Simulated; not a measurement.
# Cs2Au2Te2NEr3In, r2SCAN: a self-consistent calculation at fixed positions

Program: an electronic-structure code (development build), plane waves with its own PAW datasets. The cell is a stack of two films. It was generated, and needn't be a real material.

## Input

Lengths are in Å, energies in eV and positions fractional. Keys for the starting density, mixing and convergence are left out.

```yaml
crystal:
  lattice:
    - [6.237427, -0.095913, 0.019782]
    - [-0.074768, 5.199458, -0.078926]
    - [0.035218, -0.180249, 11.905174]
  atoms:
    - { symbol: Cs, position: [0.117007, 0.253702, 0.536993] }
    - { symbol: Cs, position: [0.635146, 0.244969, 0.266851] }
    - { symbol: Au, position: [0.872822, 0.757414, 0.093246] }
    - { symbol: Au, position: [0.38121, 0.748745, 0.095937] }
    - { symbol: Te, position: [0.125428, 0.748565, 0.277858] }
    - { symbol: Te, position: [0.624008, 0.750082, 0.545854] }
    - { symbol: "N", position: [0.704074, 0.130067, 0.751893] }
    - { symbol: Er, position: [0.441376, 0.146728, 0.883471] }
    - { symbol: Er, position: [0.707829, 0.634799, 0.755698] }
    - { symbol: Er, position: [0.940767, 0.126081, 0.891875] }
    - { symbol: In, position: [0.192996, 0.638589, 0.748283] }
kpoints:
  mp_grid: { grid: [3, 4, 2], shift: [0.5, 0.0, 0.0] }
magnetization:
  spin_polarized: false
scf:
  occupations: { method: fermi_dirac }
  lower_state_search: "off"
hamiltonian:
  pseudopotentials: { kind: paw }
  xc: r2scan
basis:
  ecutwfc: 500
```

## Result

- Free energy: -93979.3375 eV per cell, -8543.5761 eV per atom (its zero depends on the PAW datasets)
- Energy extrapolated to zero smearing: -93978.7646 eV per cell
- Valence electrons: 172
- k-points at the start of the run: 14
- Spin: not polarised

Electrons near each atom are the smooth valence density's integral over a sphere (radii in Å: Cs 1.40, Au 1.40, Te 1.40, N 1.02, Er 1.40, In 1.40). The spheres may overlap, only waves up to 11 Å⁻¹ are summed, and the values aren't ionic charges.

| Atom | Electrons |
|---|---|
| Cs 1 | 6.69 |
| Cs 2 | 6.68 |
| Au 3 | 17.75 |
| Au 4 | 17.74 |
| Te 5 | 14.11 |
| Te 6 | 14.17 |
| N 7 | 4.69 |
| Er 8 | 20.05 |
| Er 9 | 20.07 |
| Er 10 | 20.08 |
| In 11 | 11.47 |

Long-wave Fourier components of the smooth valence density, as its integral over the cell times exp(-iG·r), in electrons:

| h k l | d, Å | Re | Im |
|---|---|---|---|
| 0 0 1 | 11.901 | 37.0 | 28.5 |
| 1 0 0 | 6.235 | -2.80 | 14.1 |
| 0 0 2 | 5.950 | -18.5 | 3.87 |
| 1 0 1 | 5.536 | -15.2 | -11.8 |
| 1 0 -1 | 5.511 | 22.2 | 7.41 |
| 0 1 0 | 5.196 | 8.89 | 37.4 |
| 0 1 -1 | 4.815 | -3.39 | -2.22 |
| 0 1 1 | 4.710 | 39.9 | -3.45 |
| 1 0 2 | 4.317 | -0.24 | 3.17 |
| 1 0 -2 | 4.293 | -8.94 | -7.25 |
| 1 -1 0 | 4.051 | 5.17 | -1.26 |
| 0 1 -2 | 3.974 | -34.3 | -31.0 |
| 0 0 3 | 3.967 | -29.0 | -3.27 |
| 1 1 0 | 3.935 | -1.45 | -0.69 |

This state isn't known to be the ground state.
